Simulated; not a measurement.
# Na3BBr, r2SCAN: a self-consistent calculation at fixed positions

Program: an electronic-structure code (development build), plane waves with its own PAW datasets. The cell is disordered. It was generated, and needn't be a real material.

## Input

Lengths are in Å, energies in eV and positions fractional. Keys for the starting density, mixing and convergence are left out.

```yaml
crystal:
  lattice:
    - [4.739776, -0.703726, 0.256446]
    - [-0.212832, 5.076898, 0.480487]
    - [0.157634, -0.406352, 4.196816]
  atoms:
    - { symbol: Na, position: [0.613906, 0.195502, 0.789236] }
    - { symbol: Na, position: [0.054007, 0.110381, 0.259952] }
    - { symbol: Na, position: [0.480394, 0.747364, 0.26876] }
    - { symbol: B, position: [0.930751, 0.627031, 0.418207] }
    - { symbol: Br, position: [0.168139, 0.450637, 0.755926] }
kpoints:
  mp_grid: { grid: [4, 4, 4], shift: [0.0, 0.5, 0.5] }
magnetization:
  spin_polarized: false
scf:
  occupations: { method: gaussian, width: 0.0199 }
  lower_state_search: "off"
hamiltonian:
  pseudopotentials: { kind: paw }
  xc: r2scan
basis:
  ecutwfc: 500
```

## Result

- Free energy: -7412.7048 eV per cell, -1482.5410 eV per atom (its zero depends on the PAW datasets)
- Energy extrapolated to zero smearing: -7412.7043 eV per cell
- Valence electrons: 37
- k-points at the start of the run: 32
- Spin: not polarised

Electrons near each atom are the smooth valence density's integral over a sphere (radii in Å: Na 1.40, B 1.15, Br 1.40). The spheres may overlap, only waves up to 11 Å⁻¹ are summed, and the values aren't ionic charges.

| Atom | Electrons |
|---|---|
| Na 1 | 8.36 |
| Na 2 | 8.45 |
| Na 3 | 8.43 |
| B 4 | 2.34 |
| Br 5 | 6.24 |

Long-wave Fourier components of the smooth valence density, as its integral over the cell times exp(-iG·r), in electrons:

| h k l | d, Å | Re | Im |
|---|---|---|---|
| 0 1 0 | 5.018 | 2.00 | -4.39 |
| 1 0 0 | 4.692 | -1.72 | -1.67 |
| 0 0 1 | 4.196 | -1.27 | -4.35 |
| 1 -1 0 | 3.790 | -1.63 | 8.23 |
| 1 0 1 | 3.305 | -6.19 | -3.25 |
| 0 1 1 | 3.244 | 11.2 | -8.53 |
| 0 1 -1 | 3.195 | -9.21 | 2.34 |
| 1 1 0 | 3.152 | 3.45 | -3.66 |
| 1 0 -1 | 2.976 | 2.74 | 4.48 |
| 1 -1 1 | 2.921 | 7.02 | -11.7 |
| 1 -1 -1 | 2.715 | -10.1 | 10.2 |
| 1 1 1 | 2.624 | -17.6 | -0.74 |
| 0 2 0 | 2.509 | -8.38 | -9.67 |
| 1 1 -1 | 2.428 | 18.3 | 4.92 |

This state isn't known to be the ground state.
